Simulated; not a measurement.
# Bi2V2O8, r2SCAN +U: a self-consistent calculation at fixed positions

Program: an electronic-structure code (development build), plane waves with its own PAW datasets. The cell matches entry 9013436 of the Crystallography Open Database, at 0.965 times its volume per atom.

## Input

Lengths are in Å, energies in eV and positions fractional. Keys for the starting density, mixing and convergence are left out.

```yaml
crystal:
  lattice:
    - [-2.59409016, 2.51231759, 5.78471294]
    - [2.59409016, -2.51231759, 5.78471294]
    - [2.55953893, 2.51231759, -5.78471294]
  atoms:
    - { symbol: Bi, position: [0.8863, 0.6363, 0.25], spin: 0.0 }
    - { symbol: Bi, position: [0.1137, 0.3637, 0.75], spin: 0.0 }
    - { symbol: V, position: [0.389, 0.139, 0.25], spin: 2.0 }
    - { symbol: V, position: [0.611, 0.861, 0.75], spin: 2.0 }
    - { symbol: O, position: [0.7201, 0.3617, 0.6612], spin: 0.0 }
    - { symbol: O, position: [0.2005, 0.0589, 0.8388], spin: 0.0 }
    - { symbol: O, position: [0.2799, 0.6383, 0.3388], spin: 0.0 }
    - { symbol: O, position: [0.7995, 0.9411, 0.1612], spin: 0.0 }
    - { symbol: O, position: [0.8287, 0.7108, 0.6433], spin: 0.0 }
    - { symbol: O, position: [0.5675, 0.1854, 0.8567], spin: 0.0 }
    - { symbol: O, position: [0.1713, 0.2892, 0.3567], spin: 0.0 }
    - { symbol: O, position: [0.4325, 0.8146, 0.1433], spin: 0.0 }
kpoints:
  mp_grid: { grid: [4, 4, 5], shift: [0.5, 0.0, 0.5] }
magnetization:
  spin_polarized: true
scf:
  occupations: { method: cold, width: 0.1589 }
  lower_state_search: "off"
hamiltonian:
  pseudopotentials: { kind: paw }
  xc: r2scan
  hubbard:
    projectors: all-electron-ortho-atomic
    sites: [{ species: V, l: d, u_eff: 4.45 }]
basis:
  ecutwfc: 500
```

## Result

- Free energy: -35199.4042 eV per cell, -2933.2837 eV per atom (its zero depends on the PAW datasets)
- Energy extrapolated to zero smearing: -35199.4042 eV per cell
- Valence electrons: 104
- k-points at the start of the run: 40
- Spin: collinear, with every site's spin moment under 0.01 μB

Electrons near each atom are the smooth valence density's integral over a sphere (radii in Å: Bi 1.40, V 1.40, O 0.95). The spheres may overlap, only waves up to 11 Å⁻¹ are summed, and the values aren't ionic charges.

| Atom | Electrons |
|---|---|
| Bi 1 | 12.57 |
| Bi 2 | 12.57 |
| V 3 | 14.56 |
| V 4 | 14.56 |
| O 5 | 5.82 |
| O 6 | 5.82 |
| O 7 | 5.82 |
| O 8 | 5.82 |
| O 9 | 5.72 |
| O 10 | 5.72 |
| O 11 | 5.72 |
| O 12 | 5.72 |

Long-wave Fourier components of the smooth valence density, as its integral over the cell times exp(-iG·r), in electrons:

| h k l | d, Å | Re | Im |
|---|---|---|---|
| 1 1 -1 | 5.785 | -8.98 | 0.00 |
| 0 1 0 | 4.708 | 3.63 | 0.00 |
| 1 0 -1 | 4.708 | 3.63 | 0.00 |
| 0 1 -1 | 4.609 | 2.70 | 0.00 |
| 1 0 0 | 4.609 | -2.70 | 0.00 |
| 1 2 -1 | 3.088 | -7.24 | 0.00 |
| 2 1 -2 | 3.088 | -7.24 | 0.00 |
| 0 2 -1 | 3.063 | 31.2 | 0.00 |
| 2 0 -1 | 3.063 | -31.2 | 0.00 |
| 2 1 -1 | 3.059 | -10.7 | 0.00 |
| 1 2 -2 | 3.059 | 10.7 | 0.00 |
| 1 1 0 | 3.047 | -33.1 | 0.00 |
| 1 1 -2 | 3.047 | 33.1 | 0.00 |
| 2 2 -2 | 2.892 | -15.2 | 0.00 |

This state isn't known to be the ground state.
